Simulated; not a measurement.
# V2F4, PBE +U: a self-consistent calculation at fixed positions

Program: an electronic-structure code (development build), plane waves with its own PAW datasets. The cell is a known structure type with other elements put in, at an estimated volume. It was generated, and needn't be a real material.

## Input

Lengths are in Å, energies in eV and positions fractional. Keys for the starting density, mixing and convergence are left out.

```yaml
crystal:
  lattice:
    - [4.95980502, 0.0, 0.0]
    - [0.0, 4.95980502, 0.0]
    - [0.0, 0.0, 3.26033614]
  atoms:
    - { symbol: V, position: [0.0, 0.0, 0.0], spin: 3.0 }
    - { symbol: V, position: [0.5, 0.5, 0.5], spin: -3.0 }
    - { symbol: F, position: [0.304, 0.304, 0.0] }
    - { symbol: F, position: [0.696, 0.696, 0.0] }
    - { symbol: F, position: [0.804, 0.196, 0.5] }
    - { symbol: F, position: [0.196, 0.804, 0.5] }
kpoints:
  mp_grid: { grid: [4, 4, 6], shift: [0.0, 0.0, 0.5] }
magnetization:
  spin_polarized: true
scf:
  occupations: { method: fermi_dirac }
hamiltonian:
  pseudopotentials: { kind: paw }
  xc: pbe
  hubbard:
    projectors: all-electron-ortho-atomic
    sites: [{ species: V, l: d, u_eff: 6.2 }]
basis:
  ecutwfc: 420
```

## Result

- Free energy: -9059.1295 eV per cell, -1509.8549 eV per atom (its zero depends on the PAW datasets)
- Energy extrapolated to zero smearing: -9059.1295 eV per cell
- Valence electrons: 54
- k-points at the start of the run: 21
- Spin: collinear
- Total spin moment of the cell: about 0.0 μB

Electrons near each atom are the smooth valence density's integral over a sphere (radii in Å: V 1.40, F 0.96). The spheres may overlap, only waves up to 11 Å⁻¹ are summed, and the values aren't ionic charges. The spin moments are the program's own, from other spheres that don't overlap.

| Atom | Electrons | Spin moment, μB |
|---|---|---|
| V 1 | 11.98 | 2.32 |
| V 2 | 11.98 | -2.32 |
| F 3 | 6.76 | 0.00 |
| F 4 | 6.76 | 0.00 |
| F 5 | 6.76 | 0.00 |
| F 6 | 6.76 | 0.00 |

Long-wave Fourier components of the smooth valence density, as its integral over the cell times exp(-iG·r), in electrons:

| h k l | d, Å | Re | Im |
|---|---|---|---|
| 1 1 0 | 3.507 | 20.8 | 0.00 |
| 1 -1 0 | 3.507 | 20.8 | 0.00 |
| 0 1 1 | 2.724 | 8.67 | 0.00 |
| 0 1 -1 | 2.724 | 8.67 | 0.00 |
| 1 0 1 | 2.724 | 8.67 | 0.00 |
| 1 0 -1 | 2.724 | 8.67 | 0.00 |
| 0 2 0 | 2.480 | -0.64 | 0.00 |
| 2 0 0 | 2.480 | -0.64 | 0.00 |
| 1 1 1 | 2.388 | -16.8 | 0.00 |
| 1 1 -1 | 2.388 | -16.8 | 0.00 |
| 1 -1 1 | 2.388 | 16.8 | 0.00 |
| 1 -1 -1 | 2.388 | 16.8 | 0.00 |
| 1 2 0 | 2.218 | 10.5 | 0.00 |
| 1 -2 0 | 2.218 | -10.5 | 0.00 |

This state isn't known to be the ground state.
